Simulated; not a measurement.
# O3PbTi, PBEsol +U: a self-consistent calculation at fixed positions

Program: an electronic-structure code (development build), plane waves with its own PAW datasets. The cell is strained, with displaced atoms. It was generated, and needn't be a real material.

## Input

Lengths are in Å, energies in eV and positions fractional. Keys for the starting density, mixing and convergence are left out.

```yaml
crystal:
  lattice:
    - [4.04476278, -0.04592177, 0.00311237]
    - [-0.04592177, 3.96962692, -0.11068939]
    - [0.00329646, -0.11723622, 4.20759103]
  atoms:
    - { symbol: O, position: [0.49935627, 0.00079863, 0.6091762] }
    - { symbol: O, position: [0.99422054, 0.50418515, 0.61328083] }
    - { symbol: O, position: [0.50269553, 0.50969707, 0.12767307] }
    - { symbol: Pb, position: [0.01089028, 0.99483364, 0.98962966] }
    - { symbol: Ti, position: [0.49848631, 0.49858169, 0.52314142] }
kpoints:
  mp_grid: { grid: [5, 5, 4], shift: [0.0, 0.5, 0.0] }
magnetization:
  spin_polarized: true
scf:
  occupations: { method: fermi_dirac }
hamiltonian:
  pseudopotentials: { kind: paw }
  xc: pbesol
  hubbard:
    projectors: all-electron-ortho-atomic
    sites: [{ species: Ti, l: d, u_eff: 5.16 }]
    double_counting: amf
basis:
  ecutwfc: 420
```

## Result

- Free energy: -15915.3364 eV per cell, -3183.0673 eV per atom (its zero depends on the PAW datasets)
- Energy extrapolated to zero smearing: -15915.3364 eV per cell
- Valence electrons: 44
- k-points at the start of the run: 51
- Spin: collinear, with every site's spin moment under 0.01 μB

Electrons near each atom are the smooth valence density's integral over a sphere (radii in Å: O 0.95, Pb 1.40, Ti 1.40). The spheres may overlap, only waves up to 11 Å⁻¹ are summed, and the values aren't ionic charges.

| Atom | Electrons |
|---|---|
| O 1 | 5.64 |
| O 2 | 5.63 |
| O 3 | 5.72 |
| Pb 4 | 11.80 |
| Ti 5 | 12.11 |

Eigenvalues of the Hubbard occupation matrices (spin up; spin down):

- Ti 5 3d: 0.14 0.22 0.22 0.27 0.33; 0.14 0.22 0.22 0.27 0.33

Long-wave Fourier components of the smooth valence density, as the integral over the cell of the density times exp(-iG·r), in electrons:

| h k l | d, Å | Re | Im |
|---|---|---|---|
| 0 0 1 | 4.203 | -3.48 | 4.85 |
| 1 0 0 | 4.044 | -4.35 | -0.47 |
| 0 1 0 | 3.964 | -4.32 | 0.64 |
| 0 1 -1 | 2.967 | 11.1 | -2.16 |
| 1 0 1 | 2.915 | 11.2 | 2.22 |
| 1 0 -1 | 2.913 | 11.2 | -3.17 |
| 1 -1 0 | 2.864 | 9.59 | -0.82 |
| 0 1 1 | 2.807 | 10.8 | 2.82 |
| 1 1 0 | 2.799 | 9.39 | -0.51 |
| 1 -1 1 | 2.413 | 8.56 | -6.64 |
| 1 1 -1 | 2.373 | 8.25 | 5.79 |
| 1 -1 -1 | 2.323 | 7.47 | 5.90 |
| 1 1 1 | 2.289 | 7.47 | -6.50 |
| 0 0 2 | 2.101 | 10.4 | -10.4 |

This state isn't known to be the ground state.
